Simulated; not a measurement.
# GaPd, PBE: a self-consistent calculation at fixed positions

Program: an electronic-structure code (development build), plane waves with its own PAW datasets. The cell is a known structure type with other elements put in, then strained and with its atoms displaced. It was generated, and needn't be a real material.

## Input

Lengths are in Å, energies in eV and positions fractional. Keys for the starting density, mixing and convergence are left out.

```yaml
crystal:
  lattice:
    - [0.08637, 2.616343, 2.692885]
    - [2.587125, 0.101894, 2.677361]
    - [2.611508, 2.625202, 0.077512]
  atoms:
    - { symbol: Ga, position: [0.011749, 0.995682, 0.979037] }
    - { symbol: Pd, position: [0.229826, 0.256824, 0.280188] }
kpoints:
  mp_grid: { grid: [6, 6, 6], shift: [0.5, 0.0, 0.5] }
magnetization:
  spin_polarized: false
scf:
  occupations: { method: fermi_dirac }
  lower_state_search: "off"
hamiltonian:
  pseudopotentials: { kind: paw }
  xc: pbe
basis:
  ecutwfc: 420
```

## Result

- Free energy: -10754.6833 eV per cell, -5377.3417 eV per atom (its zero depends on the PAW datasets)
- Energy extrapolated to zero smearing: -10754.6730 eV per cell
- Valence electrons: 31
- k-points at the start of the run: 108
- Spin: not polarised

Electrons near each atom are the smooth valence density's integral over a sphere (radii in Å: Ga 1.40, Pd 1.40). The spheres may overlap, only waves up to 11 Å⁻¹ are summed, and the values aren't ionic charges.

| Atom | Electrons |
|---|---|
| Ga 1 | 13.03 |
| Pd 2 | 17.86 |

Long-wave Fourier components of the smooth valence density, as the integral over the cell of the density times exp(-iG·r), in electrons:

| h k l | d, Å | Re | Im |
|---|---|---|---|
| 1 1 1 | 3.093 | 10.5 | 12.6 |
| 0 0 1 | 2.974 | 6.72 | -10.2 |
| 1 0 0 | 2.957 | 10.4 | -12.1 |
| 0 1 0 | 2.934 | 8.44 | -11.2 |
| 1 1 0 | 2.645 | -1.98 | -1.26 |
| 1 0 1 | 2.567 | -1.84 | 1.14 |
| 0 1 1 | 2.554 | -1.64 | 3.66 |
| 2 1 1 | 1.875 | 13.3 | 0.21 |
| 1 2 1 | 1.858 | 13.0 | -0.24 |
| 1 1 2 | 1.850 | 12.6 | -0.50 |
| 1 0 -1 | 1.817 | 12.3 | 0.66 |
| 0 1 -1 | 1.811 | 12.6 | 0.26 |
| 1 -1 0 | 1.773 | 12.2 | 0.39 |
| 2 2 1 | 1.618 | 5.63 | -4.80 |

This state isn't known to be the ground state.
